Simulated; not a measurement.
# Tb2As4Cu2, PBE: a self-consistent calculation at fixed positions

Program: an electronic-structure code (development build), plane waves with its own PAW datasets. The cell matches entry 8100825 of the Crystallography Open Database, at 1.022 times its volume per atom.

## Input

Lengths are in Å, energies in eV and positions fractional. Keys for the starting density, mixing and convergence are left out.

```yaml
crystal:
  lattice:
    - [3.929828, 0.0, 0.0]
    - [0.0, 3.929828, 0.0]
    - [0.0, 0.0, 9.974167]
  atoms:
    - { symbol: Tb, position: [0.25, 0.25, 0.23803] }
    - { symbol: Tb, position: [0.75, 0.75, 0.76197] }
    - { symbol: As, position: [0.75, 0.25, 0.0] }
    - { symbol: As, position: [0.25, 0.75, 0.0] }
    - { symbol: As, position: [0.75, 0.75, 0.34006] }
    - { symbol: As, position: [0.25, 0.25, 0.65994] }
    - { symbol: Cu, position: [0.75, 0.25, 0.5] }
    - { symbol: Cu, position: [0.25, 0.75, 0.5] }
kpoints:
  mp_grid: { grid: [5, 5, 2], shift: [0.0, 0.0, 0.0] }
magnetization:
  spin_polarized: false
scf:
  occupations: { method: fermi_dirac }
  lower_state_search: "off"
hamiltonian:
  pseudopotentials: { kind: paw }
  xc: pbe
basis:
  ecutwfc: 420
```

## Result

- Free energy: -52558.6253 eV per cell, -6569.8282 eV per atom (its zero depends on the PAW datasets)
- Energy extrapolated to zero smearing: -52557.8341 eV per cell
- Valence electrons: 136
- k-points at the start of the run: 12
- Spin: not polarised

Electrons near each atom are the smooth valence density's integral over a sphere (radii in Å: Tb 1.40, As 1.40, Cu 1.40). The spheres may overlap, only waves up to 11 Å⁻¹ are summed, and the values aren't ionic charges.

| Atom | Electrons |
|---|---|
| Tb 1 | 16.88 |
| Tb 2 | 16.88 |
| As 3 | 13.95 |
| As 4 | 13.95 |
| As 5 | 14.27 |
| As 6 | 14.27 |
| Cu 7 | 18.60 |
| Cu 8 | 18.60 |

Long-wave Fourier components of the smooth valence density, as its integral over the cell times exp(-iG·r), in electrons:

| h k l | d, Å | Re | Im |
|---|---|---|---|
| 0 0 1 | 9.974 | -20.9 | 0.00 |
| 0 0 2 | 4.987 | 18.2 | 0.00 |
| 0 1 1 | 3.656 | -7.39 | 0.00 |
| 0 1 -1 | 3.656 | 7.39 | 0.00 |
| 1 0 1 | 3.656 | -7.39 | 0.00 |
| 1 0 -1 | 3.656 | 7.39 | 0.00 |
| 0 0 3 | 3.325 | 6.55 | 0.00 |
| 0 1 2 | 3.087 | -22.1 | 0.00 |
| 0 1 -2 | 3.087 | 22.1 | 0.00 |
| 1 0 2 | 3.087 | -22.1 | 0.00 |
| 1 0 -2 | 3.087 | 22.1 | 0.00 |
| 1 1 0 | 2.779 | 6.26 | 0.00 |
| 1 -1 0 | 2.779 | -6.26 | 0.00 |
| 1 1 1 | 2.677 | -0.63 | 0.00 |

This state isn't known to be the ground state.
